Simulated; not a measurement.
# C2Cl6F5Si2H, PBE: a self-consistent calculation at fixed positions

Program: an electronic-structure code (development build), plane waves with its own PAW datasets. The cell is a crystal's, with a point defect. It was generated, and needn't be a real material.

## Input

Lengths are in Å, energies in eV and positions fractional. Keys for the starting density, mixing and convergence are left out.

```yaml
crystal:
  lattice:
    - [5.670731, 4.595093, -0.033108]
    - [5.673898, -4.599022, 0.000316]
    - [0.305419, 0.022057, -6.069615]
  atoms:
    - { symbol: C, position: [0.361397, 0.352542, 0.23448] }
    - { symbol: C, position: [0.646116, 0.648683, 0.766656] }
    - { symbol: Cl, position: [0.293526, 0.953766, 0.195107] }
    - { symbol: Cl, position: [0.041517, 0.692144, 0.810144] }
    - { symbol: Cl, position: [0.69923, 0.057773, 0.802568] }
    - { symbol: Cl, position: [0.947178, 0.304696, 0.192933] }
    - { symbol: F, position: [0.355333, 0.358862, 0.025999] }
    - { symbol: F, position: [0.627373, 0.631317, 0.977243] }
    - { symbol: Cl, position: [0.175838, 0.178654, 0.645176] }
    - { symbol: Cl, position: [0.826414, 0.825732, 0.356784] }
    - { symbol: Si, position: [0.202106, 0.183976, 0.309342] }
    - { symbol: Si, position: [0.808439, 0.797824, 0.683272] }
    - { symbol: F, position: [0.519254, 0.299918, 0.305953] }
    - { symbol: F, position: [0.723263, 0.479311, 0.669171] }
    - { symbol: F, position: [0.482152, 0.710438, 0.690204] }
    - { symbol: H, position: [0.287623, 0.518231, 0.323149] }
kpoints:
  mp_grid: { grid: [3, 3, 3], shift: [0.5, 0.0, 0.5] }
magnetization:
  spin_polarized: false
scf:
  occupations: { method: fermi_dirac }
  lower_state_search: "off"
hamiltonian:
  pseudopotentials: { kind: paw }
  xc: pbe
basis:
  ecutwfc: 420
```

## Result

- Free energy: -12311.7979 eV per cell, -769.4874 eV per atom (its zero depends on the PAW datasets)
- Energy extrapolated to zero smearing: -12311.7979 eV per cell
- Valence electrons: 94
- k-points at the start of the run: 14
- Spin: not polarised

Electrons near each atom are the smooth valence density's integral over a sphere (radii in Å: C 1.06, Cl 1.28, F 0.96, Si 1.40, H 0.66). The spheres may overlap, only waves up to 11 Å⁻¹ are summed, and the values aren't ionic charges.

| Atom | Electrons |
|---|---|
| C 1 | 5.93 |
| C 2 | 6.02 |
| Cl 3 | 6.47 |
| Cl 4 | 6.40 |
| Cl 5 | 6.30 |
| Cl 6 | 6.31 |
| F 7 | 6.96 |
| F 8 | 6.93 |
| Cl 9 | 6.31 |
| Cl 10 | 6.33 |
| Si 11 | 5.01 |
| Si 12 | 5.00 |
| F 13 | 7.00 |
| F 14 | 6.81 |
| F 15 | 6.92 |
| H 16 | 0.67 |

Long-wave Fourier components of the smooth valence density, as its integral over the cell times exp(-iG·r), in electrons:

| h k l | d, Å | Re | Im |
|---|---|---|---|
| 0 1 0 | 7.143 | -9.07 | -1.53 |
| 1 0 0 | 7.135 | -11.8 | 5.63 |
| 0 0 1 | 6.069 | 3.97 | 4.72 |
| 1 1 0 | 5.664 | -7.50 | -5.63 |
| 1 0 1 | 4.715 | -18.3 | -3.78 |
| 0 1 1 | 4.690 | -24.4 | -4.78 |
| 1 -1 0 | 4.597 | 23.1 | -5.96 |
| 0 1 -1 | 4.562 | 13.6 | 4.41 |
| 1 0 -1 | 4.536 | 9.44 | -2.46 |
| 1 1 1 | 4.255 | 9.22 | 2.94 |
| 1 1 -1 | 4.035 | -9.20 | 1.89 |
| 1 -1 1 | 3.677 | -4.44 | 1.87 |
| 1 -1 -1 | 3.651 | 6.54 | 3.16 |
| 0 2 0 | 3.571 | -13.6 | 1.28 |

This state isn't known to be the ground state.
